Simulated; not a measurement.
# Bi2Ag2Eu2, HSE06: a self-consistent calculation at fixed positions

Program: an electronic-structure code (development build), plane waves with its own PAW datasets. The cell is strained, with displaced atoms. It was generated, and needn't be a real material.

## Input

Lengths are in Å, energies in eV and positions fractional. Keys for the starting density, mixing and convergence are left out.

```yaml
crystal:
  lattice:
    - [4.799613, 0.018937, -0.083157]
    - [-2.383407, 4.243249, 0.17311]
    - [-0.138777, 0.253465, 8.293994]
  atoms:
    - { symbol: Bi, position: [0.335714, 0.681325, 0.237408] }
    - { symbol: Bi, position: [0.692438, 0.393612, 0.740176] }
    - { symbol: Ag, position: [0.34153, 0.679523, 0.757691] }
    - { symbol: Ag, position: [0.651066, 0.286911, 0.223887] }
    - { symbol: Eu, position: [0.041349, 0.023999, 0.969003], spin: 7.0 }
    - { symbol: Eu, position: [0.042221, 0.005697, 0.508317], spin: 7.0 }
kpoints:
  mp_grid: { grid: [3, 3, 1], shift: [0, 0, 0] }
magnetization:
  spin_polarized: true
scf:
  occupations: { method: fermi_dirac, width: 0.0526 }
hamiltonian:
  pseudopotentials: { kind: paw }
  xc: hse06
basis:
  ecutwfc: 420
```

## Result

The hybrid ran on the mesh above. Its free energy and density were then corrected to a 4×4×2 mesh, by adding the change that a PBE run showed between the two meshes.

- Free energy: -57529.2042 eV per cell, -9588.2007 eV per atom (its zero depends on the PAW datasets)
- Valence electrons: 102
- k-points at the start of the run: 5
- Spin: collinear
- Total spin moment of the cell: about 14.0 μB

Electrons near each atom are the smooth valence density's integral over a sphere (radii in Å: Bi 1.40, Ag 1.40, Eu 1.40). The spheres may overlap, only waves up to 11 Å⁻¹ are summed, and the values aren't ionic charges. The spin moments are the program's own, from other spheres that don't overlap.

| Atom | Electrons | Spin moment, μB |
|---|---|---|
| Bi 1 | 13.02 | -0.02 |
| Bi 2 | 13.10 | -0.03 |
| Ag 3 | 18.17 | 0.00 |
| Ag 4 | 18.14 | 0.00 |
| Eu 5 | 14.85 | 6.96 |
| Eu 6 | 14.84 | 6.95 |

Long-wave Fourier components of the smooth valence density, as its integral over the cell times exp(-iG·r), in electrons:

| h k l | d, Å | Re | Im |
|---|---|---|---|
| 0 0 1 | 8.278 | 3.77 | 4.00 |
| 0 1 0 | 4.247 | 1.61 | -0.28 |
| 1 0 0 | 4.194 | -2.65 | -5.98 |
| 1 -1 0 | 4.160 | -3.07 | -4.07 |
| 0 0 2 | 4.139 | -26.7 | -2.98 |
| 0 1 1 | 3.877 | -12.7 | -5.69 |
| 1 -1 -1 | 3.810 | 3.05 | -5.82 |
| 1 0 1 | 3.742 | 4.86 | 4.97 |
| 1 0 -1 | 3.741 | -9.08 | -4.54 |
| 0 1 -1 | 3.687 | 10.7 | 1.77 |
| 1 -1 1 | 3.631 | -7.48 | 8.41 |
| 0 1 2 | 3.060 | 32.8 | 0.71 |
| 1 -1 -2 | 3.027 | 44.0 | -9.64 |
| 1 0 2 | 2.946 | 43.0 | 0.61 |

This state isn't known to be the ground state.
